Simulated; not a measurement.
# Ag3Ho3Sb3, PBE: a self-consistent calculation at fixed positions

Program: an electronic-structure code (development build), plane waves with its own PAW datasets. The cell is a known structure type with other elements put in, then strained and with its atoms displaced. It was generated, and needn't be a real material.

## Input

Lengths are in Å, energies in eV and positions fractional. Keys for the starting density, mixing and convergence are left out.

```yaml
crystal:
  lattice:
    - [7.653425, -0.010723, -0.047206]
    - [-3.835999, 6.56458, 0.016127]
    - [-0.025239, -0.004616, 4.125945]
  atoms:
    - { symbol: Ag, position: [0.35092, 0.652244, 0.060496] }
    - { symbol: Ag, position: [0.666667, 0.350615, 0.994528] }
    - { symbol: Ho, position: [0.61082, 0.991337, 0.457279] }
    - { symbol: Ho, position: [0.400115, 0.396061, 0.445824] }
    - { symbol: Ho, position: [0.998697, 0.60574, 0.507009] }
    - { symbol: Ag, position: [0.991817, 0.007903, 0.527473] }
    - { symbol: Sb, position: [0.26121, 0.001406, 0.966892] }
    - { symbol: Sb, position: [0.740068, 0.771904, 0.99982] }
    - { symbol: Sb, position: [0.962789, 0.231154, 0.013886] }
kpoints:
  mp_grid: { grid: [3, 3, 4], shift: [0.0, 0.0, 0.5] }
magnetization:
  spin_polarized: false
scf:
  occupations: { method: fermi_dirac }
  lower_state_search: "off"
hamiltonian:
  pseudopotentials: { kind: paw }
  xc: pbe
basis:
  ecutwfc: 420
```

## Result

- Free energy: -76179.5450 eV per cell, -8464.3939 eV per atom (its zero depends on the PAW datasets)
- Energy extrapolated to zero smearing: -76178.4885 eV per cell
- Valence electrons: 165
- k-points at the start of the run: 18
- Spin: not polarised

Electrons near each atom are the smooth valence density's integral over a sphere (radii in Å: Ag 1.40, Ho 1.40, Sb 1.40). The spheres may overlap, only waves up to 11 Å⁻¹ are summed, and the values aren't ionic charges.

| Atom | Electrons |
|---|---|
| Ag 1 | 18.24 |
| Ag 2 | 18.18 |
| Ho 3 | 19.05 |
| Ho 4 | 19.00 |
| Ho 5 | 18.92 |
| Ag 6 | 18.37 |
| Sb 7 | 13.18 |
| Sb 8 | 13.30 |
| Sb 9 | 13.25 |

Long-wave Fourier components of the smooth valence density, as its integral over the cell times exp(-iG·r), in electrons:

| h k l | d, Å | Re | Im |
|---|---|---|---|
| 1 -1 0 | 6.619 | 5.68 | 5.52 |
| 1 0 0 | 6.602 | -1.42 | 6.16 |
| 0 1 0 | 6.559 | 2.71 | 0.35 |
| 0 0 1 | 4.126 | 0.01 | -10.3 |
| 2 -1 0 | 3.826 | 2.82 | -13.3 |
| 1 -2 0 | 3.801 | 15.6 | 16.8 |
| 1 1 0 | 3.792 | 15.5 | 12.2 |
| 1 0 -1 | 3.517 | -9.61 | -9.68 |
| 1 -1 -1 | 3.516 | -18.3 | -1.16 |
| 0 1 -1 | 3.496 | -9.22 | -8.06 |
| 0 1 1 | 3.489 | -7.90 | 5.05 |
| 1 -1 1 | 3.486 | 3.85 | 1.23 |
| 1 0 1 | 3.480 | -15.3 | 14.3 |
| 2 -2 0 | 3.309 | 1.79 | 6.20 |

This state isn't known to be the ground state.
